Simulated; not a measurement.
# Te2O4La4, a composed functional: a self-consistent calculation at fixed positions

Program: an electronic-structure code (development build), plane waves with its own PAW datasets. The cell is disordered. It was generated, and needn't be a real material.

## Input

Lengths are in Å, energies in eV and positions fractional. Keys for the starting density, mixing and convergence are left out.

```yaml
crystal:
  lattice:
    - [6.602815, 0.814094, 0.016621]
    - [-0.299857, 5.451691, 0.04352]
    - [-0.423874, -0.391279, 6.265728]
  atoms:
    - { symbol: Te, position: [0.743143, 0.051037, 0.38927] }
    - { symbol: Te, position: [0.040138, 0.846171, 0.169033] }
    - { symbol: O, position: [0.960533, 0.268018, 0.645787] }
    - { symbol: O, position: [0.350791, 0.96407, 0.339609] }
    - { symbol: O, position: [0.386554, 0.220558, 0.63265] }
    - { symbol: O, position: [0.927024, 0.517799, 0.976929] }
    - { symbol: La, position: [0.698374, 0.07608, 0.897699] }
    - { symbol: La, position: [0.117018, 0.808592, 0.646755] }
    - { symbol: La, position: [0.637647, 0.567674, 0.568761] }
    - { symbol: La, position: [0.433418, 0.593575, 0.061497] }
kpoints:
  mp_grid: { grid: [3, 4, 3], shift: [0.0, 0.0, 0.5] }
magnetization:
  spin_polarized: false
scf:
  occupations: { method: gaussian, width: 0.101 }
  lower_state_search: "off"
hamiltonian:
  pseudopotentials: { kind: paw }
  xc: { exchange: r2scan, correlation: pbesol }
basis:
  ecutwfc: 500
```

## Result

- Free energy: -41385.6966 eV per cell, -4138.5697 eV per atom (its zero depends on the PAW datasets)
- Energy extrapolated to zero smearing: -41385.6810 eV per cell
- Valence electrons: 100
- k-points at the start of the run: 19
- Spin: not polarised

Electrons near each atom are the smooth valence density's integral over a sphere (radii in Å: Te 1.40, O 0.95, La 1.40). The spheres may overlap, only waves up to 11 Å⁻¹ are summed, and the values aren't ionic charges.

| Atom | Electrons |
|---|---|
| Te 1 | 14.31 |
| Te 2 | 14.30 |
| O 3 | 5.54 |
| O 4 | 5.52 |
| O 5 | 5.46 |
| O 6 | 5.49 |
| La 7 | 8.33 |
| La 8 | 8.19 |
| La 9 | 8.31 |
| La 10 | 8.30 |

Long-wave Fourier components of the smooth valence density, as the integral over the cell of the density times exp(-iG·r), in electrons:

| h k l | d, Å | Re | Im |
|---|---|---|---|
| 1 0 0 | 6.622 | 6.18 | 11.5 |
| 0 0 1 | 6.269 | -6.88 | -4.09 |
| 0 1 0 | 5.442 | 16.7 | 8.52 |
| 1 0 -1 | 4.718 | 6.52 | -1.59 |
| 1 0 1 | 4.404 | 5.39 | -6.39 |
| 1 1 0 | 4.343 | 16.5 | 12.7 |
| 0 1 -1 | 4.206 | -22.6 | 22.7 |
| 1 -1 0 | 4.078 | -5.49 | -4.64 |
| 0 1 1 | 4.019 | 2.14 | -3.69 |
| 1 1 -1 | 3.715 | -5.95 | 11.3 |
| 1 1 1 | 3.441 | 9.23 | -4.17 |
| 1 -1 -1 | 3.431 | -0.49 | -1.57 |
| 1 -1 1 | 3.406 | -2.80 | -2.11 |
| 2 0 0 | 3.311 | 4.26 | 0.98 |

This state isn't known to be the ground state.
